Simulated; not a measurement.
# Cu3O8Cd2, PBE: a self-consistent calculation at fixed positions

Program: an electronic-structure code (development build), plane waves with its own PAW datasets. The cell is a known structure type with other elements put in, then strained and with its atoms displaced. It was generated, and needn't be a real material.

## Input

Lengths are in Å, energies in eV and positions fractional. Keys for the starting density, mixing and convergence are left out.

```yaml
crystal:
  lattice:
    - [0.023414, 5.735093, 0.018968]
    - [5.34222, -2.845765, -0.027006]
    - [1.647266, -0.008542, -4.568535]
  atoms:
    - { symbol: Cu, position: [0.261528, 0.991961, 0.997626] }
    - { symbol: Cu, position: [0.734076, 0.003191, 0.989221] }
    - { symbol: O, position: [0.088109, 0.151458, 0.113727] }
    - { symbol: O, position: [0.928989, 0.851531, 0.895099] }
    - { symbol: Cu, position: [0.992968, 0.97809, 0.505818] }
    - { symbol: O, position: [0.342928, 0.194506, 0.619387] }
    - { symbol: O, position: [0.149672, 0.813222, 0.388013] }
    - { symbol: O, position: [0.674926, 0.823176, 0.381463] }
    - { symbol: O, position: [0.851375, 0.183321, 0.615099] }
    - { symbol: Cd, position: [0.716788, 0.434706, 0.354225] }
    - { symbol: Cd, position: [0.294497, 0.568398, 0.667587] }
    - { symbol: O, position: [0.599309, 0.190952, 0.067589] }
    - { symbol: O, position: [0.394002, 0.792295, 0.945051] }
kpoints:
  mp_grid: { grid: [4, 4, 4], shift: [0.0, 0.0, 0.0] }
magnetization:
  spin_polarized: false
scf:
  occupations: { method: fermi_dirac }
  lower_state_search: "off"
hamiltonian:
  pseudopotentials: { kind: paw }
  xc: pbe
basis:
  ecutwfc: 420
```

## Result

- Free energy: -40906.6837 eV per cell, -3146.6680 eV per atom (its zero depends on the PAW datasets)
- Energy extrapolated to zero smearing: -40906.5392 eV per cell
- Valence electrons: 145
- k-points at the start of the run: 36
- Spin: not polarised

Electrons near each atom are the smooth valence density's integral over a sphere (radii in Å: Cu 1.40, O 0.95, Cd 1.40). The spheres may overlap, only waves up to 11 Å⁻¹ are summed, and the values aren't ionic charges.

| Atom | Electrons |
|---|---|
| Cu 1 | 20.99 |
| Cu 2 | 20.87 |
| O 3 | 5.66 |
| O 4 | 5.73 |
| Cu 5 | 20.49 |
| O 6 | 5.66 |
| O 7 | 5.68 |
| O 8 | 5.68 |
| O 9 | 5.68 |
| Cd 10 | 18.80 |
| Cd 11 | 18.78 |
| O 12 | 5.67 |
| O 13 | 5.70 |

Long-wave Fourier components of the smooth valence density, as its integral over the cell times exp(-iG·r), in electrons:

| h k l | d, Å | Re | Im |
|---|---|---|---|
| 0 1 0 | 5.030 | 37.8 | 3.04 |
| 1 0 0 | 5.004 | 7.44 | 0.59 |
| 1 -1 0 | 4.961 | 8.52 | -1.47 |
| 0 0 1 | 4.563 | 0.40 | 2.69 |
| 0 1 1 | 4.162 | 26.6 | -0.39 |
| 1 -1 -1 | 3.695 | 7.68 | 2.03 |
| 1 0 1 | 3.687 | 7.68 | -3.88 |
| 1 0 -1 | 3.125 | -36.0 | -2.40 |
| 1 -1 1 | 3.100 | -39.2 | 3.62 |
| 0 1 -1 | 2.919 | 34.5 | -0.96 |
| 1 1 0 | 2.908 | 32.4 | 2.98 |
| 1 -2 0 | 2.882 | 27.7 | -2.96 |
| 2 -1 0 | 2.867 | 12.8 | -2.93 |
| 1 1 1 | 2.862 | -40.2 | 0.79 |

This state isn't known to be the ground state.
